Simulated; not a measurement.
# MgCNi3Ca2F4, PBE: a self-consistent calculation at fixed positions

Program: an electronic-structure code (development build), plane waves with its own PAW datasets. The cell is a stack of two films. It was generated, and needn't be a real material.

## Input

Lengths are in Å, energies in eV and positions fractional. Keys for the starting density, mixing and convergence are left out.

```yaml
crystal:
  lattice:
    - [3.840844, 0.02726, 0.083922]
    - [0.02726, 3.706284, -0.049335]
    - [0.222251, -0.130654, 10.21434]
  atoms:
    - { symbol: Mg, position: [0.655461, 0.367263, 0.282301] }
    - { symbol: C, position: [0.186346, 0.888521, 0.094017] }
    - { symbol: Ni, position: [0.69396, 0.867018, 0.087904] }
    - { symbol: Ni, position: [0.192887, 0.402633, 0.096057] }
    - { symbol: Ni, position: [0.172275, 0.888652, 0.26478] }
    - { symbol: Ca, position: [0.308296, 0.064367, 0.604972] }
    - { symbol: Ca, position: [0.790279, 0.567714, 0.871484] }
    - { symbol: F, position: [0.799365, 0.069181, 0.472748] }
    - { symbol: F, position: [0.279578, 0.571832, 0.74389] }
    - { symbol: F, position: [0.302802, 0.56846, 0.470091] }
    - { symbol: F, position: [0.814299, 0.080707, 0.737252] }
kpoints:
  mp_grid: { grid: [5, 5, 2], shift: [0.5, 0.5, 0.5] }
magnetization:
  spin_polarized: false
scf:
  occupations: { method: fermi_dirac }
  lower_state_search: "off"
hamiltonian:
  pseudopotentials: { kind: paw }
  xc: pbe
basis:
  ecutwfc: 420
```

## Result

- Free energy: -26570.1945 eV per cell, -2415.4722 eV per atom (its zero depends on the PAW datasets)
- Energy extrapolated to zero smearing: -26570.1463 eV per cell
- Valence electrons: 116
- k-points at the start of the run: 25
- Spin: not polarised

Electrons near each atom are the smooth valence density's integral over a sphere (radii in Å: Mg 1.40, C 1.06, Ni 1.38, Ca 1.40, F 0.96). The spheres may overlap, only waves up to 11 Å⁻¹ are summed, and the values aren't ionic charges.

| Atom | Electrons |
|---|---|
| Mg 1 | 9.04 |
| C 2 | 4.22 |
| Ni 3 | 18.18 |
| Ni 4 | 18.34 |
| Ni 5 | 18.01 |
| Ca 6 | 8.58 |
| Ca 7 | 8.63 |
| F 8 | 6.69 |
| F 9 | 6.75 |
| F 10 | 6.70 |
| F 11 | 6.75 |

Long-wave Fourier components of the smooth valence density, as its integral over the cell times exp(-iG·r), in electrons:

| h k l | d, Å | Re | Im |
|---|---|---|---|
| 0 0 1 | 10.204 | 13.6 | -24.3 |
| 0 0 2 | 5.102 | -8.45 | -23.2 |
| 1 0 0 | 3.838 | 4.30 | -9.45 |
| 0 1 0 | 3.705 | 5.97 | 7.92 |
| 1 0 1 | 3.645 | -5.24 | 4.64 |
| 1 0 -1 | 3.541 | 13.0 | 9.44 |
| 0 1 -1 | 3.513 | -14.3 | 14.3 |
| 0 1 1 | 3.453 | -2.91 | 1.71 |
| 0 0 3 | 3.401 | -7.32 | -18.5 |
| 1 0 2 | 3.134 | -17.7 | 7.49 |
| 0 1 -2 | 3.037 | -2.10 | 8.30 |
| 1 0 -2 | 3.004 | 8.16 | 4.35 |
| 0 1 2 | 2.961 | -4.53 | -11.8 |
| 1 1 0 | 2.686 | 5.29 | 12.6 |

This state isn't known to be the ground state.
